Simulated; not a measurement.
# Nb2Cu2S8Sr4, r2SCAN: a self-consistent calculation at fixed positions

Program: an electronic-structure code (development build), plane waves with its own PAW datasets. The cell is a known structure type with other elements put in, at an estimated volume. It was generated, and needn't be a real material.

## Input

Lengths are in Å, energies in eV and positions fractional. Keys for the starting density, mixing and convergence are left out.

```yaml
crystal:
  lattice:
    - [-5.355949, 0.0, 0.0]
    - [2.677975, 0.0, 11.415535]
    - [2.677975, 6.463647, 0.0]
  atoms:
    - { symbol: Nb, position: [0.625, 0.25, 0.25] }
    - { symbol: Nb, position: [0.375, 0.75, 0.75] }
    - { symbol: Cu, position: [0.125, 0.25, 0.25] }
    - { symbol: Cu, position: [0.875, 0.75, 0.75] }
    - { symbol: S, position: [0.9089, 0.1414, 0.445] }
    - { symbol: S, position: [0.2325, 0.1414, 0.055] }
    - { symbol: S, position: [0.8225, 0.3586, 0.055] }
    - { symbol: S, position: [0.5361, 0.3586, 0.445] }
    - { symbol: S, position: [0.0911, 0.8586, 0.555] }
    - { symbol: S, position: [0.7675, 0.8586, 0.945] }
    - { symbol: S, position: [0.1775, 0.6414, 0.945] }
    - { symbol: S, position: [0.4639, 0.6414, 0.555] }
    - { symbol: Sr, position: [0.1972, 0.3944, 0.75] }
    - { symbol: Sr, position: [0.5528, 0.1056, 0.75] }
    - { symbol: Sr, position: [0.8028, 0.6056, 0.25] }
    - { symbol: Sr, position: [0.4472, 0.8944, 0.25] }
kpoints:
  mp_grid: { grid: [4, 2, 3], shift: [0.0, 0.5, 0.5] }
magnetization:
  spin_polarized: false
scf:
  occupations: { method: fermi_dirac, width: 0.0962 }
  lower_state_search: "off"
hamiltonian:
  pseudopotentials: { kind: paw }
  xc: r2scan
basis:
  ecutwfc: 500
```

## Result

- Free energy: -43874.4511 eV per cell, -2742.1532 eV per atom (its zero depends on the PAW datasets)
- Energy extrapolated to zero smearing: -43874.2603 eV per cell
- Valence electrons: 152
- k-points at the start of the run: 12
- Spin: not polarised

Electrons near each atom are the smooth valence density's integral over a sphere (radii in Å: Nb 1.40, Cu 1.40, S 1.32, Sr 1.40). The spheres may overlap, only waves up to 11 Å⁻¹ are summed, and the values aren't ionic charges.

| Atom | Electrons |
|---|---|
| Nb 1 | 12.27 |
| Nb 2 | 12.27 |
| Cu 3 | 19.13 |
| Cu 4 | 19.13 |
| S 5 | 5.60 |
| S 6 | 5.60 |
| S 7 | 5.60 |
| S 8 | 5.60 |
| S 9 | 5.60 |
| S 10 | 5.60 |
| S 11 | 5.60 |
| S 12 | 5.60 |
| Sr 13 | 7.94 |
| Sr 14 | 7.94 |
| Sr 15 | 7.94 |
| Sr 16 | 7.94 |

Long-wave Fourier components of the smooth valence density, as its integral over the cell times exp(-iG·r), in electrons:

| h k l | d, Å | Re | Im |
|---|---|---|---|
| 0 2 0 | 5.708 | -56.8 | 0.00 |
| 0 1 1 | 5.625 | -47.6 | 0.00 |
| 0 1 -1 | 5.625 | 47.6 | 0.00 |
| 1 0 0 | 4.836 | 5.27 | 0.00 |
| 1 0 -1 | 4.836 | 5.27 | 0.00 |
| 1 -1 -1 | 4.836 | -5.27 | 0.00 |
| 1 -1 0 | 4.836 | 5.26 | 0.00 |
| 1 1 0 | 4.148 | -15.7 | 0.00 |
| 1 1 -1 | 4.148 | 15.7 | 0.00 |
| 1 -2 -1 | 4.148 | -15.7 | 0.00 |
| 1 -2 0 | 4.148 | -15.7 | 0.00 |
| 1 -3 -1 | 3.356 | 9.84 | 0.00 |
| 1 2 0 | 3.356 | -9.85 | 0.00 |
| 1 2 -1 | 3.356 | -9.85 | 0.00 |

This state isn't known to be the ground state.
